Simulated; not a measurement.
# Cu10Pr5Ge10, a composed functional: a self-consistent calculation at fixed positions

Program: an electronic-structure code (development build), plane waves with its own PAW datasets. The cell is a slab in vacuum. It was generated, and needn't be a real material.

## Input

Lengths are in Å, energies in eV and positions fractional. Keys for the starting density, mixing and convergence are left out.

```yaml
crystal:
  lattice:
    - [4.027582, 0.0, 0.0]
    - [2.006562, 5.685744, 0.0]
    - [0.0, 0.0, 27.514676]
  atoms:
    - { symbol: Cu, position: [0.378682, 0.320423, 0.03241] }
    - { symbol: Cu, position: [0.226003, 0.553428, 0.172211] }
    - { symbol: Cu, position: [0.150146, 0.774499, 0.314343] }
    - { symbol: Cu, position: [0.053833, 0.043783, 0.439174] }
    - { symbol: Cu, position: [0.926106, 0.276531, 0.574358] }
    - { symbol: Cu, position: [0.528281, 0.890968, 0.069506] }
    - { symbol: Cu, position: [0.454259, 0.148201, 0.210191] }
    - { symbol: Cu, position: [0.334598, 0.385857, 0.333849] }
    - { symbol: Cu, position: [0.168527, 0.65927, 0.474091] }
    - { symbol: Cu, position: [0.074702, 0.88297, 0.6089] }
    - { symbol: Pr, position: [0.896703, 0.201829, 0.115532] }
    - { symbol: Pr, position: [0.781599, 0.480392, 0.249354] }
    - { symbol: Pr, position: [0.658707, 0.751019, 0.38513] }
    - { symbol: Pr, position: [0.572946, 0.951862, 0.530023] }
    - { symbol: Pr, position: [0.435187, 0.222522, 0.664274] }
    - { symbol: Ge, position: [0.153482, 0.676096, 0.089084] }
    - { symbol: Ge, position: [0.052978, 0.9054, 0.221497] }
    - { symbol: Ge, position: [0.933711, 0.13307, 0.357571] }
    - { symbol: Ge, position: [0.800817, 0.403764, 0.488237] }
    - { symbol: Ge, position: [0.708625, 0.632294, 0.626978] }
    - { symbol: Ge, position: [0.7228, 0.516124, 0.018335] }
    - { symbol: Ge, position: [0.6428, 0.82112, 0.154637] }
    - { symbol: Ge, position: [0.502297, 0.017326, 0.293502] }
    - { symbol: Ge, position: [0.417903, 0.273454, 0.422133] }
    - { symbol: Ge, position: [0.26054, 0.532365, 0.562076] }
kpoints:
  mp_grid: { grid: [5, 3, 1], shift: [0.5, 0.5, 0.0] }
magnetization:
  spin_polarized: false
scf:
  occupations: { method: fermi_dirac }
  lower_state_search: "off"
hamiltonian:
  pseudopotentials: { kind: paw }
  xc:
    exchange: { pbe: { weight: 1.0, kappa: 0.877, mu: 0.1551 } }
    correlation: pbe
basis:
  ecutwfc: 420
```

## Result

- Free energy: -142954.4941 eV per cell, -5718.1798 eV per atom (its zero depends on the PAW datasets)
- Energy extrapolated to zero smearing: -142953.2749 eV per cell
- Valence electrons: 395
- k-points at the start of the run: 8
- Spin: not polarised

Electrons near each atom are the smooth valence density's integral over a sphere (radii in Å: Cu 1.40, Pr 1.40, Ge 1.40). The spheres may overlap, only waves up to 11 Å⁻¹ are summed, and the values aren't ionic charges.

| Atom | Electrons |
|---|---|
| Cu 1 | 18.70 |
| Cu 2 | 18.84 |
| Cu 3 | 18.99 |
| Cu 4 | 18.94 |
| Cu 5 | 18.83 |
| Cu 6 | 18.76 |
| Cu 7 | 18.89 |
| Cu 8 | 18.88 |
| Cu 9 | 18.78 |
| Cu 10 | 18.76 |
| Pr 11 | 10.43 |
| Pr 12 | 10.43 |
| Pr 13 | 10.50 |
| Pr 14 | 10.43 |
| Pr 15 | 10.41 |
| Ge 16 | 13.11 |
| Ge 17 | 13.13 |
| Ge 18 | 13.25 |
| Ge 19 | 13.07 |
| Ge 20 | 12.98 |
| Ge 21 | 12.98 |
| Ge 22 | 13.19 |
| Ge 23 | 13.17 |
| Ge 24 | 13.14 |
| Ge 25 | 13.12 |

Long-wave Fourier components of the smooth valence density, as its integral over the cell times exp(-iG·r), in electrons:

| h k l | d, Å | Re | Im |
|---|---|---|---|
| 0 0 1 | 27.515 | -80.0 | -138 |
| 0 0 2 | 13.757 | 40.2 | -69.0 |
| 0 0 3 | 9.172 | 11.0 | 0.86 |
| 0 0 4 | 6.879 | -20.3 | -37.8 |
| 0 1 0 | 5.686 | -2.80 | 2.21 |
| 0 1 1 | 5.568 | -1.85 | -5.23 |
| 0 1 -1 | 5.568 | -14.6 | 24.8 |
| 0 0 5 | 5.503 | 27.4 | -28.6 |
| 0 1 2 | 5.255 | -6.35 | 2.72 |
| 0 1 -2 | 5.255 | -50.5 | -16.7 |
| 0 1 3 | 4.832 | -1.88 | -16.2 |
| 0 1 -3 | 4.832 | 2.28 | -12.8 |
| 0 0 6 | 4.586 | 8.71 | -2.99 |
| 0 1 4 | 4.382 | -9.71 | -7.56 |

This state isn't known to be the ground state.
